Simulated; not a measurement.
# Cs2Sc2S3, r2SCAN: a self-consistent calculation at fixed positions

Program: an electronic-structure code (development build), plane waves with its own PAW datasets. The cell is a crystal's, with a point defect. It was generated, and needn't be a real material.

## Input

Lengths are in Å, energies in eV and positions fractional. Keys for the starting density, mixing and convergence are left out.

```yaml
crystal:
  lattice:
    - [5.707102, 3.319194, -0.020809]
    - [-1.936043, 3.377523, 0.119188]
    - [-0.121189, -2.050268, 7.636667]
  atoms:
    - { symbol: Cs, position: [0.011343, 0.009102, 0.993516] }
    - { symbol: Cs, position: [0.501725, 0.506654, 0.010268] }
    - { symbol: Sc, position: [0.236442, 0.737404, 0.511691] }
    - { symbol: Sc, position: [0.75767, 0.272017, 0.505382] }
    - { symbol: S, position: [0.088059, 0.303933, 0.695906] }
    - { symbol: S, position: [0.411945, 0.188022, 0.323488] }
    - { symbol: S, position: [0.886176, 0.669345, 0.309011] }
kpoints:
  mp_grid: { grid: [3, 5, 3], shift: [0.0, 0.0, 0.5] }
magnetization:
  spin_polarized: false
scf:
  occupations: { method: gaussian, width: 0.0146 }
  lower_state_search: "off"
hamiltonian:
  pseudopotentials: { kind: paw }
  xc: r2scan
total_charge: 1
basis:
  ecutwfc: 500
```

## Result

- Free energy: -18388.6176 eV per cell, -2626.9454 eV per atom (its zero depends on the PAW datasets)
- Energy extrapolated to zero smearing: -18388.6171 eV per cell
- Valence electrons: 57
- k-points at the start of the run: 23
- Spin: not polarised

Electrons near each atom are the smooth valence density's integral over a sphere (radii in Å: Cs 1.40, Sc 1.40, S 1.32). The spheres may overlap, only waves up to 11 Å⁻¹ are summed, and the values aren't ionic charges.

| Atom | Electrons |
|---|---|
| Cs 1 | 6.72 |
| Cs 2 | 6.70 |
| Sc 3 | 9.23 |
| Sc 4 | 9.37 |
| S 5 | 5.43 |
| S 6 | 5.34 |
| S 7 | 5.34 |

Long-wave Fourier components of the smooth valence density, as its integral over the cell times exp(-iG·r), in electrons:

| h k l | d, Å | Re | Im |
|---|---|---|---|
| 0 0 1 | 7.682 | -11.0 | -3.99 |
| 1 0 0 | 6.529 | 5.18 | -2.44 |
| 1 0 -1 | 5.384 | -5.43 | -4.45 |
| 1 0 1 | 4.647 | 1.30 | 4.81 |
| 0 0 2 | 3.841 | 15.5 | 1.47 |
| 0 1 0 | 3.825 | -3.28 | -3.83 |
| 0 1 -1 | 3.715 | -0.91 | 1.83 |
| 1 0 -2 | 3.548 | 0.31 | 2.38 |
| 1 -1 0 | 3.332 | -4.28 | -3.69 |
| 1 1 -1 | 3.301 | -7.47 | -4.34 |
| 1 1 0 | 3.269 | 12.3 | 0.19 |
| 2 0 0 | 3.265 | -2.79 | 1.91 |
| 0 1 1 | 3.192 | 4.16 | 0.88 |
| 2 0 -1 | 3.179 | 10.6 | -0.38 |

This state isn't known to be the ground state.
